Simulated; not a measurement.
# FeRb2Te4, PBE with spin-orbit coupling: a self-consistent calculation at fixed positions

Program: an electronic-structure code (development build), plane waves with its own PAW datasets. The cell is a known structure type with other elements put in, at an estimated volume. It was generated, and needn't be a real material.

## Input

Lengths are in Å, energies in eV and positions fractional. Keys for the starting density, mixing and convergence are left out.

```yaml
crystal:
  lattice:
    - [2.23289112, 3.86747744, 0.0]
    - [-2.23289112, 3.86747744, 0.0]
    - [0.0, -2.57831829, 14.05239331]
  atoms:
    - { symbol: Fe, position: [0.0, 0.0, 0.0], spin: 4, spin_axis: [0.0, -0.18047, 0.98358] }
    - { symbol: Rb, position: [0.4249, 0.4249, 0.2747] }
    - { symbol: Rb, position: [0.5751, 0.5751, 0.7253] }
    - { symbol: Te, position: [0.1333, 0.1333, 0.3999] }
    - { symbol: Te, position: [0.8667, 0.8667, 0.6001] }
    - { symbol: Te, position: [0.2944, 0.2944, 0.8832] }
    - { symbol: Te, position: [0.7056, 0.7056, 0.1168] }
kpoints:
  mp_grid: { grid: [5, 5, 2], shift: [0.0, 0.0, 0.5] }
magnetization:
  noncollinear: true
  spin_orbit: true
scf:
  occupations: { method: gaussian, width: 0.1934 }
hamiltonian:
  pseudopotentials: { kind: paw_fr }
  xc: pbe
basis:
  ecutwfc: 420
```

## Result

- Free energy: -38945.5015 eV per cell, -5563.6431 eV per atom (its zero depends on the PAW datasets)
- Energy extrapolated to zero smearing: -38945.4288 eV per cell
- Valence electrons: 98
- k-points at the start of the run: 15
- Spin: spinor wavefunctions
- Total spin moment of the cell: about (0.0, 0.0, 2.0) μB

Electrons near each atom are the smooth valence density's integral over a sphere (radii in Å: Fe 1.40, Rb 1.40, Te 1.40). The spheres may overlap, only waves up to 11 Å⁻¹ are summed, and the values aren't ionic charges. The spin moments are the program's own, under a smooth weight round each atom that overlaps its neighbours', so an atom can show some of a neighbour's spin and they needn't add up to the total.

| Atom | Electrons | Spin moment (x, y, z), μB |
|---|---|---|
| Fe 1 | 14.75 | 0.00, 0.04, 3.28 |
| Rb 2 | 7.57 | 0.00, 0.00, -0.04 |
| Rb 3 | 7.57 | 0.00, 0.00, -0.04 |
| Te 4 | 14.01 | 0.00, 0.00, -0.42 |
| Te 5 | 14.01 | 0.00, 0.00, -0.42 |
| Te 6 | 14.05 | 0.00, 0.00, 0.10 |
| Te 7 | 14.05 | 0.00, 0.00, 0.10 |

Long-wave Fourier components of the smooth valence density, as its integral over the cell times exp(-iG·r), in electrons:

| h k l | d, Å | Re | Im |
|---|---|---|---|
| 0 0 1 | 14.052 | 11.0 | 0.00 |
| 0 0 2 | 7.026 | 12.2 | 0.00 |
| 0 0 3 | 4.684 | 12.1 | 0.00 |
| 0 1 0 | 3.851 | 11.9 | 0.00 |
| 1 0 0 | 3.851 | 11.9 | 0.00 |
| 1 1 -1 | 3.851 | 11.9 | 0.00 |
| 0 1 -1 | 3.804 | -2.51 | 0.00 |
| 1 0 -1 | 3.804 | -2.51 | 0.00 |
| 1 1 0 | 3.804 | -2.51 | 0.00 |
| 0 1 1 | 3.631 | -2.52 | 0.00 |
| 1 0 1 | 3.631 | -2.52 | 0.00 |
| 1 1 -2 | 3.631 | -2.52 | 0.00 |
| 0 1 -2 | 3.515 | -12.4 | 0.00 |
| 1 0 -2 | 3.515 | -12.4 | 0.00 |

This state isn't known to be the ground state.
